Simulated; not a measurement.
# OSi2, a composed functional: a self-consistent calculation at fixed positions

Program: an electronic-structure code (development build), plane waves with its own PAW datasets. The cell is a known structure type with other elements put in, at an estimated volume. It was generated, and needn't be a real material.

## Input

Lengths are in Å, energies in eV and positions fractional. Keys for the starting density, mixing and convergence are left out.

```yaml
crystal:
  lattice:
    - [1.664082, 2.882271, 0.0]
    - [-1.664082, 2.882271, 0.0]
    - [0.0, 0.0, 3.820891]
  atoms:
    - { symbol: O, position: [0.0, 0.0, 0.0] }
    - { symbol: Si, position: [0.3333, 0.3334, 0.5] }
    - { symbol: Si, position: [0.6666, 0.6667, 0.5] }
kpoints:
  mp_grid: { grid: [4, 4, 3], shift: [0, 0, 0] }
magnetization:
  spin_polarized: false
scf:
  occupations: { method: fermi_dirac }
hamiltonian:
  pseudopotentials: { kind: paw }
  xc: { exchange: pbe, correlation: pbe, exx: { coeff: 0.225 } }
basis:
  ecutwfc: 420
```

## Result

The hybrid ran on the mesh above. Its free energy and density were then corrected to a 6×6×5 mesh, by adding the change that a PBE run showed between the two meshes.

- Free energy: -1832.0241 eV per cell, -610.6747 eV per atom (its zero depends on the PAW datasets)
- Valence electrons: 14
- k-points at the start of the run: 14
- Spin: not polarised

Electrons near each atom are the smooth valence density's integral over a sphere (radii in Å: O 0.95, Si 1.40). The spheres may overlap, only waves up to 11 Å⁻¹ are summed, and the values aren't ionic charges.

| Atom | Electrons |
|---|---|
| O 1 | 5.43 |
| Si 2 | 4.49 |
| Si 3 | 4.49 |

Long-wave Fourier components of the smooth valence density, as its integral over the cell times exp(-iG·r), in electrons:

| h k l | d, Å | Re | Im |
|---|---|---|---|
| 0 0 1 | 3.821 | 1.26 | 0.00 |
| 0 1 0 | 2.882 | 3.38 | 0.00 |
| 1 0 0 | 2.882 | 3.38 | 0.00 |
| 1 1 0 | 2.882 | 3.38 | 0.00 |
| 0 1 1 | 2.301 | 4.00 | 0.00 |
| 0 1 -1 | 2.301 | 4.00 | 0.00 |
| 1 0 1 | 2.301 | 4.00 | 0.00 |
| 1 0 -1 | 2.301 | 4.00 | 0.00 |
| 1 1 1 | 2.301 | 4.00 | 0.00 |
| 1 1 -1 | 2.301 | 4.00 | 0.00 |
| 0 0 2 | 1.910 | 3.55 | 0.00 |
| 1 -1 0 | 1.664 | 1.46 | 0.00 |
| 1 2 0 | 1.664 | 1.46 | 0.00 |
| 2 1 0 | 1.664 | 1.46 | 0.00 |

This state isn't known to be the ground state.
